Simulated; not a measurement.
# O3YCe, HSE06: a self-consistent calculation at fixed positions

Program: an electronic-structure code (development build), plane waves with its own PAW datasets. The cell is a known structure type with other elements put in, at an estimated volume. It was generated, and needn't be a real material.

## Input

Lengths are in Å, energies in eV and positions fractional. Keys for the starting density, mixing and convergence are left out.

```yaml
crystal:
  lattice:
    - [4.219825, 0.0, 0.0]
    - [0.0, 4.219825, 0.0]
    - [0.0, 0.0, 4.219825]
  atoms:
    - { symbol: O, position: [0.5, 0.5, 0.0] }
    - { symbol: O, position: [0.0, 0.5, 0.5] }
    - { symbol: O, position: [0.5, 0.0, 0.5] }
    - { symbol: "Y", position: [0.5, 0.5, 0.5] }
    - { symbol: Ce, position: [0.0, 0.0, 0.0], spin: 1.0 }
kpoints:
  mp_grid: { grid: [4, 4, 4], shift: [0, 0, 0] }
magnetization:
  spin_polarized: true
scf:
  occupations: { method: fermi_dirac }
hamiltonian:
  pseudopotentials: { kind: paw }
  xc: hse06
basis:
  ecutwfc: 420
```

## Result

- Free energy: -12139.2197 eV per cell, -2427.8439 eV per atom (its zero depends on the PAW datasets)
- Energy extrapolated to zero smearing: -12139.2197 eV per cell
- Valence electrons: 41
- k-points at the start of the run: 10
- Spin: collinear
- Total spin moment of the cell: about 1.0 μB

Electrons near each atom are the smooth valence density's integral over a sphere (radii in Å: O 0.95, Y 1.40, Ce 1.40). The spheres may overlap, only waves up to 11 Å⁻¹ are summed, and the values aren't ionic charges. The spin moments are the program's own, from other spheres that don't overlap.

| Atom | Electrons | Spin moment, μB |
|---|---|---|
| O 1 | 5.74 | -0.01 |
| O 2 | 5.74 | -0.01 |
| O 3 | 5.74 | -0.01 |
| Y 4 | 9.68 | 0.00 |
| Ce 5 | 8.96 | 0.99 |

Long-wave Fourier components of the smooth valence density, as its integral over the cell times exp(-iG·r), in electrons:

| h k l | d, Å | Re | Im |
|---|---|---|---|
| 0 0 1 | 4.220 | -5.80 | 0.00 |
| 0 1 0 | 4.220 | -5.80 | 0.00 |
| 1 0 0 | 4.220 | -5.80 | 0.00 |
| 0 1 1 | 2.984 | 5.23 | 0.00 |
| 0 1 -1 | 2.984 | 5.23 | 0.00 |
| 1 0 1 | 2.984 | 5.23 | 0.00 |
| 1 0 -1 | 2.984 | 5.23 | 0.00 |
| 1 1 0 | 2.984 | 5.23 | 0.00 |
| 1 -1 0 | 2.984 | 5.23 | 0.00 |
| 1 1 1 | 2.436 | 10.5 | 0.00 |
| 1 1 -1 | 2.436 | 10.6 | 0.00 |
| 1 -1 1 | 2.436 | 10.5 | 0.00 |
| 1 -1 -1 | 2.436 | 10.5 | 0.00 |
| 0 0 2 | 2.110 | 15.0 | 0.00 |

This state isn't known to be the ground state. A hybrid can settle in a wrong state on a partly filled d or f shell, so these values are doubtful.
